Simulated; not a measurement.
# SeCH3F, r2SCAN: a self-consistent calculation at fixed positions

Program: an electronic-structure code (development build), plane waves with its own PAW datasets. The system is an isolated atom, molecule or cluster in a periodic box.

## Input

Lengths are in Å, energies in eV and positions fractional. Keys for the starting density, mixing and convergence are left out.

```yaml
crystal:
  lattice:
    - [9.490484, 0.0, 0.0]
    - [0.0, 9.589324, 0.0]
    - [0.0, 0.0, 10.310156]
  atoms:
    - { symbol: Se, position: [0.622004345, 0.403208403, 0.523373616] }
    - { symbol: C, position: [0.474621492, 0.541344962, 0.467991592] }
    - { symbol: H, position: [0.563364445, 0.374099524, 0.652055556] }
    - { symbol: F, position: [0.502939234, 0.580404364, 0.347944444] }
    - { symbol: H, position: [0.377995655, 0.491731733, 0.474807999] }
    - { symbol: H, position: [0.485499999, 0.625900476, 0.533152367] }
kpoints:
  mp_grid: { grid: [1, 1, 1], shift: [0.0, 0.0, 0.0] }
magnetization:
  spin_polarized: false
scf:
  occupations: { method: fermi_dirac }
  lower_state_search: "off"
hamiltonian:
  pseudopotentials: { kind: paw }
  xc: r2scan
basis:
  ecutwfc: 500
```

## Result

- Free energy: -6586.2891 eV per cell, -1097.7149 eV per atom (its zero depends on the PAW datasets)
- Energy extrapolated to zero smearing: -6586.2891 eV per cell
- Valence electrons: 30
- k-points at the start of the run: 1
- Spin: not polarised

Electrons near each atom are the smooth valence density's integral over a sphere (radii in Å: Se 1.40, C 1.06, H 0.66, F 0.96). The spheres may overlap, only waves up to 11 Å⁻¹ are summed, and the values aren't ionic charges.

| Atom | Electrons |
|---|---|
| Se 1 | 15.26 |
| C 2 | 4.94 |
| H 3 | 0.70 |
| F 4 | 6.90 |
| H 5 | 0.96 |
| H 6 | 0.94 |

Long-wave Fourier components of the smooth valence density, as its integral over the cell times exp(-iG·r), in electrons:

| h k l | d, Å | Re | Im |
|---|---|---|---|
| 0 0 1 | 10.310 | -25.3 | -3.37 |
| 0 1 0 | 9.589 | -24.4 | -4.54 |
| 1 0 0 | 9.491 | -24.0 | 9.88 |
| 0 1 1 | 7.022 | 25.0 | 8.61 |
| 0 1 -1 | 7.022 | 16.2 | 2.24 |
| 1 0 1 | 6.983 | 17.9 | -5.28 |
| 1 0 -1 | 6.983 | 21.7 | -13.2 |
| 1 1 0 | 6.745 | 25.8 | -5.63 |
| 1 -1 0 | 6.745 | 13.5 | -9.50 |
| 1 1 1 | 5.645 | -24.4 | 1.53 |
| 1 1 -1 | 5.645 | -19.6 | 6.74 |
| 1 -1 1 | 5.645 | -4.94 | 5.38 |
| 1 -1 -1 | 5.645 | -15.8 | 14.7 |
| 0 0 2 | 5.155 | 15.4 | 2.42 |

This state isn't known to be the ground state.
